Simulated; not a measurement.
# BiAgCs2Br6, a composed functional: a self-consistent calculation at fixed positions

Program: an electronic-structure code (development build), plane waves with its own PAW datasets. The cell is a known structure type with other elements put in, at an estimated volume, with no exact symmetry. It was generated, and needn't be a real material.

## Input

Lengths are in Å, energies in eV and positions fractional. Keys for the starting density, mixing and convergence are left out.

```yaml
crystal:
  lattice:
    - [-0.02896444, 5.72881046, 5.74436032]
    - [5.71885457, -0.01503735, 5.73043324]
    - [5.70719166, 5.70322047, -0.00337546]
  atoms:
    - { symbol: Bi, position: [0.967038, 0.00425, 0.026216] }
    - { symbol: Ag, position: [0.508887, 0.494643, 0.488041] }
    - { symbol: Cs, position: [0.256517, 0.253652, 0.225915] }
    - { symbol: Cs, position: [0.747083, 0.747454, 0.727834] }
    - { symbol: Br, position: [0.245724, 0.763886, 0.244463] }
    - { symbol: Br, position: [0.269343, 0.742522, 0.7619] }
    - { symbol: Br, position: [0.717747, 0.239006, 0.765331] }
    - { symbol: Br, position: [0.74696, 0.254823, 0.229389] }
    - { symbol: Br, position: [0.249512, 0.24462, 0.739309] }
    - { symbol: Br, position: [0.759732, 0.73809, 0.243834] }
kpoints:
  mp_grid: { grid: [3, 3, 3], shift: [0.5, 0.0, 0.0] }
magnetization:
  spin_polarized: false
scf:
  occupations: { method: fermi_dirac }
  lower_state_search: "off"
hamiltonian:
  pseudopotentials: { kind: paw }
  xc:
    exchange: { pbe: { weight: 1.0, kappa: 0.665, mu: 0.188 } }
    correlation: pbesol
basis:
  ecutwfc: 420
```

## Result

- Free energy: -47858.2188 eV per cell, -4785.8219 eV per atom (its zero depends on the PAW datasets)
- Energy extrapolated to zero smearing: -47858.2187 eV per cell
- Valence electrons: 94
- k-points at the start of the run: 14
- Spin: not polarised

Electrons near each atom are the smooth valence density's integral over a sphere (radii in Å: Bi 1.40, Ag 1.40, Cs 1.40, Br 1.40). The spheres may overlap, only waves up to 11 Å⁻¹ are summed, and the values aren't ionic charges.

| Atom | Electrons |
|---|---|
| Bi 1 | 12.63 |
| Ag 2 | 17.83 |
| Cs 3 | 6.66 |
| Cs 4 | 6.66 |
| Br 5 | 6.05 |
| Br 6 | 6.04 |
| Br 7 | 6.05 |
| Br 8 | 6.11 |
| Br 9 | 6.03 |
| Br 10 | 6.08 |

Long-wave Fourier components of the smooth valence density, as its integral over the cell times exp(-iG·r), in electrons:

| h k l | d, Å | Re | Im |
|---|---|---|---|
| 1 0 0 | 6.643 | -6.73 | 3.28 |
| 0 1 0 | 6.621 | -4.62 | -0.91 |
| 0 0 1 | 6.603 | -2.82 | -3.15 |
| 1 1 1 | 6.598 | -3.28 | -0.67 |
| 1 1 0 | 5.739 | 26.8 | 2.38 |
| 0 1 1 | 5.727 | 26.9 | -1.91 |
| 1 0 1 | 5.723 | 27.1 | -1.81 |
| 1 -1 0 | 4.063 | 25.4 | -0.36 |
| 1 0 -1 | 4.060 | 24.5 | 2.88 |
| 2 1 1 | 4.056 | 25.4 | 0.66 |
| 0 1 -1 | 4.049 | 25.4 | -1.00 |
| 1 2 1 | 4.048 | 25.4 | 1.84 |
| 1 1 2 | 4.034 | 25.1 | 3.64 |
| 2 1 0 | 3.466 | -7.74 | 4.14 |

This state isn't known to be the ground state.
